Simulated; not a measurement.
# AgGaLi2, a composed functional: a self-consistent calculation at fixed positions

Program: an electronic-structure code (development build), plane waves with its own PAW datasets. The cell is a known structure type with other elements put in, at an estimated volume. It was generated, and needn't be a real material.

## Input

Lengths are in Å, energies in eV and positions fractional. Keys for the starting density, mixing and convergence are left out.

```yaml
crystal:
  lattice:
    - [0.0, 3.13439, 3.13439]
    - [3.13439, 0.0, 3.13439]
    - [3.13439, 3.13439, 0.0]
  atoms:
    - { symbol: Ag, position: [0.75, 0.75, 0.75] }
    - { symbol: Ga, position: [0.0, 0.0, 0.0] }
    - { symbol: Li, position: [0.25, 0.25, 0.25] }
    - { symbol: Li, position: [0.5, 0.5, 0.5] }
kpoints:
  mp_grid: { grid: [3, 3, 3], shift: [0, 0, 0] }
magnetization:
  spin_polarized: false
scf:
  occupations: { method: methfessel_paxton, width: 0.0282 }
hamiltonian:
  pseudopotentials: { kind: paw }
  xc:
    exchange: pbe
    correlation: pbe
    exx: { coeff: 0.396, omega: 0.173 }
basis:
  ecutwfc: 420
```

## Result

The hybrid ran on the mesh above. Its free energy and density were then corrected to a 5×5×5 mesh, by adding the change that a PBE run showed between the two meshes.

- Free energy: -11790.1559 eV per cell, -2947.5390 eV per atom (its zero depends on the PAW datasets)
- Valence electrons: 38
- k-points at the start of the run: 4
- Spin: not polarised

Electrons near each atom are the smooth valence density's integral over a sphere (radii in Å: Ag 1.40, Ga 1.40, Li 1.40). The spheres may overlap, only waves up to 11 Å⁻¹ are summed, and the values aren't ionic charges.

| Atom | Electrons |
|---|---|
| Ag 1 | 18.21 |
| Ga 2 | 11.99 |
| Li 3 | 2.80 |
| Li 4 | 2.89 |

Long-wave Fourier components of the smooth valence density, as its integral over the cell times exp(-iG·r), in electrons:

| h k l | d, Å | Re | Im |
|---|---|---|---|
| 0 0 1 | 3.619 | 7.89 | 12.2 |
| 0 1 0 | 3.619 | 7.89 | 12.2 |
| 1 0 0 | 3.619 | 7.89 | 12.2 |
| 1 1 1 | 3.619 | 7.89 | -12.2 |
| 0 1 1 | 3.134 | -3.76 | 0.00 |
| 1 0 1 | 3.134 | -3.76 | 0.00 |
| 1 1 0 | 3.134 | -3.76 | 0.00 |
| 1 2 1 | 2.216 | 20.1 | 0.00 |
| 2 1 1 | 2.216 | 20.1 | 0.00 |
| 0 1 -1 | 2.216 | 20.1 | 0.00 |
| 1 0 -1 | 2.216 | 20.1 | 0.00 |
| 1 1 2 | 2.216 | 20.1 | 0.00 |
| 1 -1 0 | 2.216 | 20.1 | 0.00 |
| 0 1 2 | 1.890 | 5.20 | -6.24 |

This state isn't known to be the ground state.
